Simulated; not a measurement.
# NbF4Nd2Ga6, PBE: a self-consistent calculation at fixed positions

Program: an electronic-structure code (development build), plane waves with its own PAW datasets. The cell is a stack of two films. It was generated, and needn't be a real material.

## Input

Lengths are in Å, energies in eV and positions fractional. Keys for the starting density, mixing and convergence are left out.

```yaml
crystal:
  lattice:
    - [4.153896, -0.004749, -0.007395]
    - [0.004749, -4.135416, -0.017338]
    - [-0.023467, 0.05502, 13.101967]
  atoms:
    - { symbol: Nb, position: [0.152252, 0.437241, 0.063545] }
    - { symbol: F, position: [0.15302, 0.925779, 0.068207] }
    - { symbol: F, position: [0.668549, 0.446977, 0.071604] }
    - { symbol: F, position: [0.656882, 0.954729, 0.231208] }
    - { symbol: F, position: [0.152836, 0.442285, 0.199323] }
    - { symbol: Nd, position: [0.124418, 0.293302, 0.382094] }
    - { symbol: Nd, position: [0.127833, 0.321678, 0.717294] }
    - { symbol: Ga, position: [0.622041, 0.808183, 0.379976] }
    - { symbol: Ga, position: [0.633424, 0.819205, 0.721825] }
    - { symbol: Ga, position: [0.620386, 0.307745, 0.546788] }
    - { symbol: Ga, position: [0.617173, 0.296274, 0.884747] }
    - { symbol: Ga, position: [0.120974, 0.801275, 0.546951] }
    - { symbol: Ga, position: [0.134839, 0.811028, 0.884952] }
kpoints:
  mp_grid: { grid: [4, 4, 2], shift: [0.0, 0.5, 0.5] }
magnetization:
  spin_polarized: false
scf:
  occupations: { method: fermi_dirac }
  lower_state_search: "off"
hamiltonian:
  pseudopotentials: { kind: paw }
  xc: pbe
basis:
  ecutwfc: 420
```

## Result

- Free energy: -45147.1053 eV per cell, -3472.8543 eV per atom (its zero depends on the PAW datasets)
- Energy extrapolated to zero smearing: -45146.5429 eV per cell
- Valence electrons: 147
- k-points at the start of the run: 16
- Spin: not polarised

Electrons near each atom are the smooth valence density's integral over a sphere (radii in Å: Nb 1.40, F 0.96, Nd 1.40, Ga 1.40). The spheres may overlap, only waves up to 11 Å⁻¹ are summed, and the values aren't ionic charges.

| Atom | Electrons |
|---|---|
| Nb 1 | 11.85 |
| F 2 | 6.75 |
| F 3 | 6.75 |
| F 4 | 6.64 |
| F 5 | 6.82 |
| Nd 6 | 11.64 |
| Nd 7 | 11.74 |
| Ga 8 | 12.12 |
| Ga 9 | 12.08 |
| Ga 10 | 12.02 |
| Ga 11 | 11.90 |
| Ga 12 | 12.02 |
| Ga 13 | 11.96 |

Long-wave Fourier components of the smooth valence density, as its integral over the cell times exp(-iG·r), in electrons:

| h k l | d, Å | Re | Im |
|---|---|---|---|
| 0 0 1 | 13.102 | -2.41 | 7.92 |
| 0 0 2 | 6.551 | 6.91 | 1.35 |
| 0 0 3 | 4.367 | -3.27 | -9.59 |
| 1 0 0 | 4.154 | 2.94 | -5.36 |
| 0 1 0 | 4.135 | -5.87 | -0.70 |
| 1 0 -1 | 3.964 | 8.03 | -6.04 |
| 1 0 1 | 3.956 | 3.82 | -10.8 |
| 0 1 -1 | 3.953 | -6.77 | -6.85 |
| 0 1 1 | 3.934 | -10.1 | -1.10 |
| 1 0 -2 | 3.514 | 11.3 | -0.49 |
| 0 1 -2 | 3.510 | -3.69 | -13.2 |
| 1 0 2 | 3.502 | -0.81 | -14.3 |
| 0 1 2 | 3.484 | -10.6 | 6.13 |
| 0 0 4 | 3.275 | -11.1 | -8.64 |

This state isn't known to be the ground state.
